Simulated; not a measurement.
# O4Hg2Cs4, r2SCAN: a self-consistent calculation at fixed positions

Program: an electronic-structure code (development build), plane waves with its own PAW datasets. The cell is strained, with displaced atoms. It was generated, and needn't be a real material.

## Input

Lengths are in Å, energies in eV and positions fractional. Keys for the starting density, mixing and convergence are left out.

```yaml
crystal:
  lattice:
    - [-1.961141, 2.058253, 7.50044]
    - [4.426204, 0.11547, 0.116455]
    - [0.230941, 8.597694, -0.040095]
  atoms:
    - { symbol: O, position: [0.27614, 0.153297, 0.930913] }
    - { symbol: O, position: [0.25999, 0.109315, 0.427414] }
    - { symbol: O, position: [0.714272, 0.866454, 0.580745] }
    - { symbol: O, position: [0.723485, 0.846309, 0.091133] }
    - { symbol: Hg, position: [0.991677, 0.989444, 0.001454] }
    - { symbol: Hg, position: [0.004809, 0.015517, 0.496258] }
    - { symbol: Cs, position: [0.694796, 0.348201, 0.339355] }
    - { symbol: Cs, position: [0.677458, 0.377231, 0.828257] }
    - { symbol: Cs, position: [0.325542, 0.660793, 0.166665] }
    - { symbol: Cs, position: [0.316286, 0.634177, 0.675753] }
kpoints:
  mp_grid: { grid: [3, 4, 2], shift: [0.0, 0.0, 0.0] }
magnetization:
  spin_polarized: false
scf:
  occupations: { method: fermi_dirac, width: 0.1036 }
  lower_state_search: "off"
hamiltonian:
  pseudopotentials: { kind: paw }
  xc: r2scan
basis:
  ecutwfc: 500
```

## Result

- Free energy: -52673.8767 eV per cell, -5267.3877 eV per atom (its zero depends on the PAW datasets)
- Energy extrapolated to zero smearing: -52673.8766 eV per cell
- Valence electrons: 100
- k-points at the start of the run: 14
- Spin: not polarised

Electrons near each atom are the smooth valence density's integral over a sphere (radii in Å: O 0.95, Hg 1.40, Cs 1.40). The spheres may overlap, only waves up to 11 Å⁻¹ are summed, and the values aren't ionic charges.

| Atom | Electrons |
|---|---|
| O 1 | 5.51 |
| O 2 | 5.60 |
| O 3 | 5.51 |
| O 4 | 5.54 |
| Hg 5 | 18.64 |
| Hg 6 | 18.75 |
| Cs 7 | 6.71 |
| Cs 8 | 6.70 |
| Cs 9 | 6.70 |
| Cs 10 | 6.70 |

Long-wave Fourier components of the smooth valence density, as the integral over the cell of the density times exp(-iG·r), in electrons:

| h k l | d, Å | Re | Im |
|---|---|---|---|
| 0 0 1 | 8.286 | -0.21 | -0.58 |
| 1 0 0 | 7.561 | 20.8 | 0.55 |
| 1 0 1 | 6.502 | -0.17 | -0.86 |
| 1 0 -1 | 4.971 | -1.14 | 1.78 |
| 0 1 0 | 4.301 | 32.5 | 0.54 |
| 1 -1 0 | 4.181 | 35.8 | 0.87 |
| 0 0 2 | 4.143 | 32.3 | -0.36 |
| 1 0 2 | 4.119 | 35.4 | 0.59 |
| 0 1 1 | 4.003 | -0.71 | 0.43 |
| 2 0 1 | 3.842 | 1.32 | 4.24 |
| 1 -1 1 | 3.791 | 1.49 | -0.93 |
| 2 0 0 | 3.780 | -2.61 | -0.46 |
| 1 -1 -1 | 3.678 | 1.65 | -1.73 |
| 0 1 -1 | 3.655 | -2.07 | 4.44 |

This state isn't known to be the ground state.
